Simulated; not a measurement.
# Ir2B2Sm, PBE: a self-consistent calculation at fixed positions

Program: an electronic-structure code (development build), plane waves with its own PAW datasets. The cell is a known structure type with other elements put in, then strained and with its atoms displaced. It was generated, and needn't be a real material.

## Input

Lengths are in Å, energies in eV and positions fractional. Keys for the starting density, mixing and convergence are left out.

```yaml
crystal:
  lattice:
    - [-0.059586, 3.644797, 0.01744]
    - [3.804287, -0.059586, -0.137493]
    - [2.041822, 1.77111, -4.631275]
  atoms:
    - { symbol: Ir, position: [0.775859, 0.240306, 0.495544], spin: 1.0 }
    - { symbol: Ir, position: [0.249792, 0.745779, 0.50333], spin: 1.0 }
    - { symbol: B, position: [0.358018, 0.348711, 0.269982] }
    - { symbol: B, position: [0.630154, 0.614105, 0.741729] }
    - { symbol: Sm, position: [0.967337, 0.022968, 0.99358], spin: 5.0 }
kpoints:
  mp_grid: { grid: [5, 5, 4], shift: [0.0, 0.5, 0.0] }
magnetization:
  spin_polarized: true
  magnetic_field: 150.32
scf:
  occupations: { method: fermi_dirac }
hamiltonian:
  pseudopotentials: { kind: paw }
  xc: pbe
basis:
  ecutwfc: 420
```

## Result

- Free energy: -32428.6086 eV per cell, -6485.7217 eV per atom (its zero depends on the PAW datasets)
- Energy extrapolated to zero smearing: -32428.4887 eV per cell
- Valence electrons: 56
- k-points at the start of the run: 51
- Spin: collinear
- Total spin moment of the cell: about 5.6 μB

Electrons near each atom are the smooth valence density's integral over a sphere (radii in Å: Ir 1.40, B 1.15, Sm 1.40). The spheres may overlap, only waves up to 11 Å⁻¹ are summed, and the values aren't ionic charges. The spin moments are the program's own, from other spheres that don't overlap.

| Atom | Electrons | Spin moment, μB |
|---|---|---|
| Ir 1 | 16.72 | -0.03 |
| Ir 2 | 16.72 | -0.03 |
| B 3 | 3.27 | 0.00 |
| B 4 | 3.15 | 0.00 |
| Sm 5 | 14.04 | 5.29 |

Long-wave Fourier components of the smooth valence density, as its integral over the cell times exp(-iG·r), in electrons:

| h k l | d, Å | Re | Im |
|---|---|---|---|
| 0 0 1 | 4.562 | -15.1 | 0.40 |
| 0 1 1 | 3.598 | 6.82 | -1.32 |
| 0 1 0 | 3.417 | 7.89 | -1.68 |
| 1 0 0 | 3.393 | 9.24 | 1.78 |
| 1 0 1 | 3.375 | 5.90 | 2.48 |
| 1 -1 0 | 2.671 | -7.85 | 4.65 |
| 1 1 1 | 2.588 | -7.37 | 1.61 |
| 0 1 2 | 2.462 | 9.54 | -0.33 |
| 1 -1 -1 | 2.364 | 20.8 | 0.11 |
| 1 0 -1 | 2.344 | 6.21 | 1.31 |
| 1 0 2 | 2.326 | 7.94 | 1.72 |
| 1 1 2 | 2.295 | 20.5 | 0.43 |
| 0 1 -1 | 2.293 | 7.56 | -0.96 |
| 0 0 2 | 2.281 | 18.7 | 0.73 |

This state isn't known to be the ground state. An open f shell has many self-consistent states, and a run often ends in a higher one.
